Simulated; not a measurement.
# PdDy2, PBE: a self-consistent calculation at fixed positions

Program: an electronic-structure code (development build), plane waves with its own PAW datasets. The system is an isolated atom, molecule or cluster in a periodic box.

## Input

Lengths are in Å, energies in eV and positions fractional. Keys for the starting density, mixing and convergence are left out.

```yaml
crystal:
  lattice:
    - [10.968585, 0.0, 0.0]
    - [0.0, 10.968585, 0.0]
    - [0.0, 0.0, 10.968585]
  atoms:
    - { symbol: Pd, position: [0.5, 0.5, 0.5], spin: 1 }
    - { symbol: Dy, position: [0.65230278, 0.65230278, 0.65230278], spin: 5 }
    - { symbol: Dy, position: [0.65230278, 0.34769722, 0.34769722], spin: 5 }
kpoints:
  mp_grid: { grid: [1, 1, 1], shift: [0.0, 0.0, 0.0] }
magnetization:
  spin_polarized: true
scf:
  occupations: { method: fermi_dirac }
hamiltonian:
  pseudopotentials: { kind: paw }
  xc: pbe
basis:
  ecutwfc: 420
```

## Result

- Free energy: -28178.9056 eV per cell, -9392.9685 eV per atom (its zero depends on the PAW datasets)
- Energy extrapolated to zero smearing: -28178.7681 eV per cell
- Valence electrons: 58
- k-points at the start of the run: 1 (the crystal's symmetry wasn't imposed)
- Spin: collinear
- Total spin moment of the cell: about 8.9 μB

Electrons near each atom are the smooth valence density's integral over a sphere (radii in Å: Pd 1.40, Dy 1.40). The spheres may overlap, only waves up to 11 Å⁻¹ are summed, and the values aren't ionic charges. The spin moments are the program's own, from other spheres that don't overlap.

| Atom | Electrons | Spin moment, μB |
|---|---|---|
| Pd 1 | 17.10 | 0.01 |
| Dy 2 | 17.71 | 4.28 |
| Dy 3 | 17.71 | 4.28 |

Long-wave Fourier components of the smooth valence density, as its integral over the cell times exp(-iG·r), in electrons:

| h k l | d, Å | Re | Im |
|---|---|---|---|
| 0 0 1 | 10.969 | -39.4 | 0.00 |
| 0 1 0 | 10.969 | -39.4 | 0.00 |
| 1 0 0 | 10.969 | -39.4 | 30.9 |
| 0 1 1 | 7.756 | 4.89 | 0.00 |
| 0 1 -1 | 7.756 | 53.2 | 0.00 |
| 1 0 1 | 7.756 | 29.0 | -17.1 |
| 1 0 -1 | 7.756 | 29.0 | -17.1 |
| 1 1 0 | 7.756 | 29.0 | -17.1 |
| 1 -1 0 | 7.756 | 29.0 | -17.1 |
| 1 1 1 | 6.333 | -9.77 | -9.42 |
| 1 1 -1 | 6.333 | -36.4 | 28.5 |
| 1 -1 1 | 6.333 | -36.4 | 28.5 |
| 1 -1 -1 | 6.333 | -9.77 | -9.42 |
| 0 0 2 | 5.484 | 4.56 | 0.00 |

This state isn't known to be the ground state.
